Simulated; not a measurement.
# YKS2, r2SCAN: a self-consistent calculation at fixed positions

Program: an electronic-structure code (development build), plane waves with its own PAW datasets. The cell matches entry 2105803 of the Crystallography Open Database, at 1.004 times its volume per atom.

## Input

Lengths are in Å, energies in eV and positions fractional. Keys for the starting density, mixing and convergence are left out.

```yaml
crystal:
  lattice:
    - [2.01365371, 1.1625876, 7.30502255]
    - [-2.01365371, 1.1625876, 7.30502255]
    - [0.0, -2.32516518, 7.30502255]
  atoms:
    - { symbol: "Y", position: [0.5, 0.5, 0.5] }
    - { symbol: K, position: [0.0, 0.0, 0.0] }
    - { symbol: S, position: [0.23444, 0.23444, 0.23444] }
    - { symbol: S, position: [0.76556, 0.76556, 0.76556] }
kpoints:
  mp_grid: { grid: [5, 5, 5], shift: [0.0, 0.0, 0.0] }
magnetization:
  spin_polarized: false
scf:
  occupations: { method: fermi_dirac }
  lower_state_search: "off"
hamiltonian:
  pseudopotentials: { kind: paw }
  xc: r2scan
basis:
  ecutwfc: 500
```

## Result

- Free energy: -7222.6096 eV per cell, -1805.6524 eV per atom (its zero depends on the PAW datasets)
- Energy extrapolated to zero smearing: -7222.6096 eV per cell
- Valence electrons: 32
- k-points at the start of the run: 19
- Spin: not polarised

Electrons near each atom are the smooth valence density's integral over a sphere (radii in Å: Y 1.40, K 1.40, S 1.32). The spheres may overlap, only waves up to 11 Å⁻¹ are summed, and the values aren't ionic charges.

| Atom | Electrons |
|---|---|
| Y 1 | 8.78 |
| K 2 | 7.86 |
| S 3 | 5.43 |
| S 4 | 5.43 |

Long-wave Fourier components of the smooth valence density, as its integral over the cell times exp(-iG·r), in electrons:

| h k l | d, Å | Re | Im |
|---|---|---|---|
| 1 1 1 | 7.305 | -4.53 | 0.00 |
| 2 2 2 | 3.652 | 6.20 | 0.00 |
| 0 1 0 | 3.444 | 0.36 | 0.00 |
| 0 0 1 | 3.444 | 0.36 | 0.00 |
| 1 0 0 | 3.444 | 0.36 | 0.00 |
| 0 1 1 | 3.324 | 5.05 | 0.00 |
| 1 0 1 | 3.324 | 5.05 | 0.00 |
| 1 1 0 | 3.324 | 5.05 | 0.00 |
| 1 1 2 | 2.942 | 14.9 | 0.00 |
| 1 2 1 | 2.942 | 14.9 | 0.00 |
| 2 1 1 | 2.942 | 14.9 | 0.00 |
| 1 2 2 | 2.729 | 2.06 | 0.00 |
| 2 1 2 | 2.729 | 2.06 | 0.00 |
| 2 2 1 | 2.729 | 2.06 | 0.00 |

This state isn't known to be the ground state.
